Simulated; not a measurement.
# Gd5Br8, r2SCAN: a self-consistent calculation at fixed positions

Program: an electronic-structure code (development build), plane waves with its own PAW datasets. The cell matches entry 1535082 of the Crystallography Open Database, at 0.974 times its volume per atom.

## Input

Lengths are in Å, energies in eV and positions fractional. Keys for the starting density, mixing and convergence are left out.

```yaml
crystal:
  lattice:
    - [10.40737357, 1.92514354, 0.0]
    - [10.40737357, -1.92514354, 0.0]
    - [9.19714031, 0.0, -9.79395463]
  atoms:
    - { symbol: Gd, position: [0.5148, 0.5148, 0.3611] }
    - { symbol: Gd, position: [0.4852, 0.4852, 0.6389] }
    - { symbol: Br, position: [0.9605, 0.9605, 0.835] }
    - { symbol: Br, position: [0.0395, 0.0395, 0.165] }
    - { symbol: Br, position: [0.6371, 0.6371, 0.8242] }
    - { symbol: Br, position: [0.3629, 0.3629, 0.1758] }
    - { symbol: Gd, position: [0.0, 0.0, 0.0] }
    - { symbol: Br, position: [0.3324, 0.3324, 0.4964] }
    - { symbol: Br, position: [0.6676, 0.6676, 0.5036] }
    - { symbol: Br, position: [0.294, 0.294, 0.8398] }
    - { symbol: Br, position: [0.706, 0.706, 0.1602] }
    - { symbol: Gd, position: [0.84, 0.84, 0.6454] }
    - { symbol: Gd, position: [0.16, 0.16, 0.3546] }
kpoints:
  mp_grid: { grid: [5, 5, 2], shift: [0.5, 0.5, 0.5] }
magnetization:
  spin_polarized: false
scf:
  occupations: { method: fermi_dirac, width: 0.0474 }
  lower_state_search: standard
hamiltonian:
  pseudopotentials: { kind: paw }
  xc: r2scan
basis:
  ecutwfc: 500
```

## Result

- Free energy: -69058.0398 eV per cell, -5312.1569 eV per atom (its zero depends on the PAW datasets)
- Energy extrapolated to zero smearing: -69058.0080 eV per cell
- Valence electrons: 146
- k-points at the start of the run: 15
- Spin: not polarised

Electrons near each atom are the smooth valence density's integral over a sphere (radii in Å: Gd 1.40, Br 1.40). The spheres may overlap, only waves up to 11 Å⁻¹ are summed, and the values aren't ionic charges.

| Atom | Electrons |
|---|---|
| Gd 1 | 15.90 |
| Gd 2 | 15.90 |
| Br 3 | 6.17 |
| Br 4 | 6.17 |
| Br 5 | 6.18 |
| Br 6 | 6.18 |
| Gd 7 | 15.87 |
| Br 8 | 6.19 |
| Br 9 | 6.19 |
| Br 10 | 6.19 |
| Br 11 | 6.19 |
| Gd 12 | 15.92 |
| Gd 13 | 15.92 |

Long-wave Fourier components of the smooth valence density, as its integral over the cell times exp(-iG·r), in electrons:

| h k l | d, Å | Re | Im |
|---|---|---|---|
| 1 1 1 | 10.329 | -18.5 | 0.00 |
| 0 0 1 | 9.794 | -19.0 | 0.00 |
| 1 1 0 | 7.587 | 26.5 | 0.00 |
| 1 1 2 | 6.708 | 39.7 | 0.00 |
| 2 2 2 | 5.164 | -1.73 | 0.00 |
| 0 0 2 | 4.897 | -2.85 | 0.00 |
| 2 2 1 | 4.819 | 20.4 | 0.00 |
| 1 1 -1 | 4.651 | 30.8 | 0.00 |
| 2 2 3 | 4.353 | 26.7 | 0.00 |
| 1 1 3 | 4.229 | 17.0 | 0.00 |
| 2 2 0 | 3.793 | 16.0 | 0.00 |
| 1 0 0 | 3.732 | -2.54 | 0.00 |
| 0 1 0 | 3.732 | -2.54 | 0.00 |
| 1 0 1 | 3.701 | 8.85 | 0.00 |

This state isn't known to be the ground state.
